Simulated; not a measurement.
# Re2Rb2Cl2O6, r2SCAN: a self-consistent calculation at fixed positions

Program: an electronic-structure code (development build), plane waves with its own PAW datasets. The cell is a known structure type with other elements put in, at an estimated volume. It was generated, and needn't be a real material.

## Input

Lengths are in Å, energies in eV and positions fractional. Keys for the starting density, mixing and convergence are left out.

```yaml
crystal:
  lattice:
    - [7.094718, 0.0, 0.0]
    - [0.0, 3.964355, 0.0]
    - [-2.079091, 0.0, 7.980628]
  atoms:
    - { symbol: Re, position: [0.3798, 0.25, 0.32471] }
    - { symbol: Re, position: [0.6202, 0.75, 0.67529] }
    - { symbol: Rb, position: [0.14581, 0.25, 0.74959] }
    - { symbol: Rb, position: [0.85419, 0.75, 0.25041] }
    - { symbol: Cl, position: [0.7825, 0.25, 0.9221] }
    - { symbol: Cl, position: [0.2175, 0.75, 0.0779] }
    - { symbol: O, position: [0.5511, 0.25, 0.5847] }
    - { symbol: O, position: [0.4489, 0.75, 0.4153] }
    - { symbol: O, position: [0.1592, 0.25, 0.3816] }
    - { symbol: O, position: [0.8408, 0.75, 0.6184] }
    - { symbol: O, position: [0.5904, 0.25, 0.249] }
    - { symbol: O, position: [0.4096, 0.75, 0.751] }
kpoints:
  mp_grid: { grid: [3, 5, 3], shift: [0.0, 0.5, 0.0] }
magnetization:
  spin_polarized: false
scf:
  occupations: { method: fermi_dirac, width: 0.1117 }
  lower_state_search: "off"
hamiltonian:
  pseudopotentials: { kind: paw }
  xc: r2scan
total_charge: -1
basis:
  ecutwfc: 500
```

## Result

- Free energy: -33891.7734 eV per cell, -2824.3145 eV per atom (its zero depends on the PAW datasets)
- Energy extrapolated to zero smearing: -33891.7302 eV per cell
- Valence electrons: 99
- k-points at the start of the run: 15
- Spin: not polarised

Electrons near each atom are the smooth valence density's integral over a sphere (radii in Å: Re 1.40, Rb 1.40, Cl 1.28, O 0.95). The spheres may overlap, only waves up to 11 Å⁻¹ are summed, and the values aren't ionic charges.

| Atom | Electrons |
|---|---|
| Re 1 | 14.50 |
| Re 2 | 14.50 |
| Rb 3 | 7.51 |
| Rb 4 | 7.51 |
| Cl 5 | 6.23 |
| Cl 6 | 6.23 |
| O 7 | 5.66 |
| O 8 | 5.66 |
| O 9 | 5.79 |
| O 10 | 5.79 |
| O 11 | 5.78 |
| O 12 | 5.78 |

Long-wave Fourier components of the smooth valence density, as its integral over the cell times exp(-iG·r), in electrons:

| h k l | d, Å | Re | Im |
|---|---|---|---|
| 0 0 1 | 7.981 | -19.4 | 0.00 |
| 1 0 0 | 6.866 | -21.6 | 0.00 |
| 1 0 -1 | 6.007 | 26.5 | 0.00 |
| 1 0 1 | 4.657 | 3.01 | 0.00 |
| 0 0 2 | 3.990 | -22.3 | 0.00 |
| 1 0 -2 | 3.904 | -7.47 | 0.00 |
| 0 1 1 | 3.550 | -14.0 | 0.00 |
| 0 1 -1 | 3.550 | 14.0 | 0.00 |
| 2 0 -1 | 3.489 | -23.3 | 0.00 |
| 1 1 0 | 3.433 | -11.8 | 0.00 |
| 1 -1 0 | 3.433 | 11.8 | 0.00 |
| 2 0 0 | 3.433 | -1.25 | 0.00 |
| 1 1 -1 | 3.309 | -2.10 | 0.00 |
| 1 -1 -1 | 3.309 | 2.10 | 0.00 |

This state isn't known to be the ground state.
